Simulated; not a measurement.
# ZnS2, r2SCAN: a self-consistent calculation at fixed positions

Program: an electronic-structure code (development build), plane waves with its own PAW datasets. The cell is a crystal's, with a point defect. It was generated, and needn't be a real material.

## Input

Lengths are in Å, energies in eV and positions fractional. Keys for the starting density, mixing and convergence are left out.

```yaml
crystal:
  lattice:
    - [1.836332, 3.179418, -0.07012]
    - [-1.931243, 3.234215, 0.00711]
    - [-0.126333, -0.059508, 6.273188]
  atoms:
    - { symbol: Zn, position: [0.361108, 0.287721, 0.996367] }
    - { symbol: S, position: [0.346683, 0.333642, 0.381643] }
    - { symbol: S, position: [0.681045, 0.641647, 0.89576] }
kpoints:
  mp_grid: { grid: [6, 6, 3], shift: [0.0, 0.5, 0.0] }
magnetization:
  spin_polarized: false
scf:
  occupations: { method: cold, width: 0.0856 }
hamiltonian:
  pseudopotentials: { kind: paw }
  xc: r2scan
basis:
  ecutwfc: 500
```

## Result

- Free energy: -5136.3926 eV per cell, -1712.1309 eV per atom (its zero depends on the PAW datasets)
- Energy extrapolated to zero smearing: -5136.3914 eV per cell
- Valence electrons: 24
- k-points at the start of the run: 54
- Spin: not polarised

Electrons near each atom are the smooth valence density's integral over a sphere (radii in Å: Zn 1.40, S 1.32). The spheres may overlap, only waves up to 11 Å⁻¹ are summed, and the values aren't ionic charges.

| Atom | Electrons |
|---|---|
| Zn 1 | 11.61 |
| S 2 | 4.82 |
| S 3 | 5.38 |

Long-wave Fourier components of the smooth valence density, as the integral over the cell of the density times exp(-iG·r), in electrons:

| h k l | d, Å | Re | Im |
|---|---|---|---|
| 0 0 1 | 6.268 | 11.1 | -0.06 |
| 0 1 0 | 3.289 | -5.43 | -8.68 |
| 1 1 0 | 3.205 | -7.63 | 6.89 |
| 1 0 0 | 3.204 | -8.39 | -6.29 |
| 0 0 2 | 3.134 | 9.53 | 5.69 |
| 0 1 1 | 2.944 | -4.77 | -5.20 |
| 1 0 -1 | 2.907 | -2.65 | -3.32 |
| 0 1 -1 | 2.882 | 0.00 | -4.85 |
| 1 1 -1 | 2.877 | -7.62 | 3.44 |
| 1 1 1 | 2.831 | -2.47 | 3.32 |
| 1 0 1 | 2.802 | -7.43 | -3.05 |
| 0 1 2 | 2.299 | -1.58 | -8.23 |
| 1 0 -2 | 2.293 | -4.87 | -3.70 |
| 1 1 -2 | 2.264 | -4.16 | 6.68 |

This state isn't known to be the ground state.
